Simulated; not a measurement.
# NaBe2As2, PBE: a self-consistent calculation at fixed positions

Program: an electronic-structure code (development build), plane waves with its own PAW datasets. The cell is a crystal's, with a point defect. It was generated, and needn't be a real material.

## Input

Lengths are in Å, energies in eV and positions fractional. Keys for the starting density, mixing and convergence are left out.

```yaml
crystal:
  lattice:
    - [3.771551, 0.018378, -0.011108]
    - [-1.869859, 3.279024, 0.028751]
    - [-0.02602, 0.062744, 8.806609]
  atoms:
    - { symbol: Na, position: [0.007519, 0.004406, 0.499308] }
    - { symbol: Be, position: [0.334392, 0.67137, 0.750919] }
    - { symbol: Be, position: [0.665245, 0.338356, 0.248504] }
    - { symbol: As, position: [0.321955, 0.643258, 0.2501] }
    - { symbol: As, position: [0.659451, 0.326198, 0.75269] }
kpoints:
  mp_grid: { grid: [6, 6, 2], shift: [0.5, 0.5, 0.5] }
magnetization:
  spin_polarized: false
scf:
  occupations: { method: fermi_dirac }
  lower_state_search: "off"
hamiltonian:
  pseudopotentials: { kind: paw }
  xc: pbe
basis:
  ecutwfc: 420
```

## Result

- Free energy: -11384.4080 eV per cell, -2276.8816 eV per atom (its zero depends on the PAW datasets)
- Energy extrapolated to zero smearing: -11384.3586 eV per cell
- Valence electrons: 43
- k-points at the start of the run: 36
- Spin: not polarised

Electrons near each atom are the smooth valence density's integral over a sphere (radii in Å: Na 1.40, Be 1.31, As 1.40). The spheres may overlap, only waves up to 11 Å⁻¹ are summed, and the values aren't ionic charges.

| Atom | Electrons |
|---|---|
| Na 1 | 8.31 |
| Be 2 | 2.06 |
| Be 3 | 2.08 |
| As 4 | 14.22 |
| As 5 | 14.20 |

Long-wave Fourier components of the smooth valence density, as its integral over the cell times exp(-iG·r), in electrons:

| h k l | d, Å | Re | Im |
|---|---|---|---|
| 0 0 1 | 8.806 | -8.25 | -0.04 |
| 0 0 2 | 4.403 | -19.2 | 0.49 |
| 0 1 0 | 3.288 | -5.31 | -1.28 |
| 1 0 0 | 3.285 | -4.17 | -0.93 |
| 1 -1 0 | 3.258 | -3.62 | 0.21 |
| 0 1 1 | 3.095 | 9.41 | 1.72 |
| 1 0 1 | 3.080 | -23.6 | -0.61 |
| 1 0 -1 | 3.076 | 10.1 | 1.56 |
| 1 -1 -1 | 3.068 | -23.8 | 0.73 |
| 0 1 -1 | 3.066 | -22.8 | -1.64 |
| 1 -1 1 | 3.043 | 10.3 | -0.77 |
| 0 0 3 | 2.935 | -6.91 | -0.06 |
| 0 1 2 | 2.652 | 16.9 | 0.66 |
| 1 0 2 | 2.635 | 15.4 | 0.11 |

This state isn't known to be the ground state.
